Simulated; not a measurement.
# DyPb3, r2SCAN: a self-consistent calculation at fixed positions

Program: an electronic-structure code (development build), plane waves with its own PAW datasets. The cell matches entry 1524912 of the Crystallography Open Database, at 1.032 times its volume per atom.

## Input

Lengths are in Å, energies in eV and positions fractional. Keys for the starting density, mixing and convergence are left out.

```yaml
crystal:
  lattice:
    - [4.85753777, 0.0, 0.0]
    - [0.0, 4.85753777, 0.0]
    - [0.0, 0.0, 4.85753777]
  atoms:
    - { symbol: Dy, position: [0.0, 0.0, 0.0] }
    - { symbol: Pb, position: [0.0, 0.5, 0.5] }
    - { symbol: Pb, position: [0.5, 0.0, 0.5] }
    - { symbol: Pb, position: [0.5, 0.5, 0.0] }
kpoints:
  mp_grid: { grid: [4, 4, 4], shift: [0.0, 0.0, 0.0] }
magnetization:
  spin_polarized: false
scf:
  occupations: { method: tetrahedron }
hamiltonian:
  pseudopotentials: { kind: paw }
  xc: r2scan
basis:
  ecutwfc: 500
```

## Result

- Free energy: -46377.5774 eV per cell, -11594.3943 eV per atom (its zero depends on the PAW datasets)
- Valence electrons: 62
- k-points at the start of the run: 36 (the crystal's symmetry wasn't imposed)
- Spin: not polarised

Electrons near each atom are the smooth valence density's integral over a sphere (radii in Å: Dy 1.40, Pb 1.40). The spheres may overlap, only waves up to 11 Å⁻¹ are summed, and the values aren't ionic charges.

| Atom | Electrons |
|---|---|
| Dy 1 | 17.79 |
| Pb 2 | 12.06 |
| Pb 3 | 12.06 |
| Pb 4 | 12.06 |

Long-wave Fourier components of the smooth valence density, as its integral over the cell times exp(-iG·r), in electrons:

| h k l | d, Å | Re | Im |
|---|---|---|---|
| 0 0 1 | 4.857 | 5.49 | 0.00 |
| 0 1 0 | 4.857 | 5.49 | 0.00 |
| 1 0 0 | 4.857 | 5.49 | 0.00 |
| 0 1 1 | 3.435 | 5.17 | 0.00 |
| 0 1 -1 | 3.435 | 5.17 | 0.00 |
| 1 0 1 | 3.435 | 5.17 | 0.00 |
| 1 0 -1 | 3.435 | 5.17 | 0.00 |
| 1 1 0 | 3.435 | 5.17 | 0.00 |
| 1 -1 0 | 3.435 | 5.17 | 0.00 |
| 1 1 1 | 2.804 | 32.8 | 0.00 |
| 1 1 -1 | 2.804 | 32.8 | 0.00 |
| 1 -1 1 | 2.804 | 32.8 | 0.00 |
| 1 -1 -1 | 2.804 | 32.8 | 0.00 |
| 0 0 2 | 2.429 | 28.0 | 0.00 |

This state isn't known to be the ground state.
